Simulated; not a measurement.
# Sb3Zn, PBEsol: a self-consistent calculation at fixed positions

Program: an electronic-structure code (development build), plane waves with its own PAW datasets. The cell is disordered. It was generated, and needn't be a real material.

## Input

Lengths are in Å, energies in eV and positions fractional. Keys for the starting density, mixing and convergence are left out.

```yaml
crystal:
  lattice:
    - [4.20615, -0.200967, -0.399231]
    - [-0.207162, 5.046237, -0.78847]
    - [-0.032456, 0.2443, 4.951399]
  atoms:
    - { symbol: Sb, position: [0.4756, 0.158405, 0.463211] }
    - { symbol: Sb, position: [0.353803, 0.778554, 0.930932] }
    - { symbol: Sb, position: [0.930196, 0.246874, 0.997766] }
    - { symbol: Zn, position: [0.939728, 0.737515, 0.404933] }
kpoints:
  mp_grid: { grid: [4, 4, 4], shift: [0.0, 0.0, 0.0] }
magnetization:
  spin_polarized: false
scf:
  occupations: { method: fermi_dirac }
  lower_state_search: "off"
hamiltonian:
  pseudopotentials: { kind: paw }
  xc: pbesol
basis:
  ecutwfc: 420
```

## Result

- Free energy: -22504.0881 eV per cell, -5626.0220 eV per atom (its zero depends on the PAW datasets)
- Energy extrapolated to zero smearing: -22504.0504 eV per cell
- Valence electrons: 57
- k-points at the start of the run: 36
- Spin: not polarised

Electrons near each atom are the smooth valence density's integral over a sphere (radii in Å: Sb 1.40, Zn 1.40). The spheres may overlap, only waves up to 11 Å⁻¹ are summed, and the values aren't ionic charges.

| Atom | Electrons |
|---|---|
| Sb 1 | 12.99 |
| Sb 2 | 12.99 |
| Sb 3 | 12.98 |
| Zn 4 | 10.99 |

Long-wave Fourier components of the smooth valence density, as its integral over the cell times exp(-iG·r), in electrons:

| h k l | d, Å | Re | Im |
|---|---|---|---|
| 0 1 0 | 5.065 | 8.15 | 0.01 |
| 0 0 1 | 4.899 | 2.61 | -3.32 |
| 1 0 0 | 4.192 | 1.45 | -2.17 |
| 0 1 -1 | 3.740 | -2.11 | -0.24 |
| 1 0 -1 | 3.377 | 1.18 | 0.65 |
| 1 -1 0 | 3.372 | -13.9 | -4.10 |
| 0 1 1 | 3.337 | -3.48 | -0.58 |
| 1 1 0 | 3.103 | 0.31 | -0.39 |
| 1 0 1 | 3.023 | 9.55 | -8.42 |
| 1 1 -1 | 2.823 | 8.98 | -31.0 |
| 1 -1 -1 | 2.797 | -0.98 | 28.5 |
| 1 -1 1 | 2.760 | -16.3 | 20.8 |
| 0 2 0 | 2.533 | -25.2 | -5.70 |
| 1 1 1 | 2.458 | 22.6 | -17.3 |

This state isn't known to be the ground state.
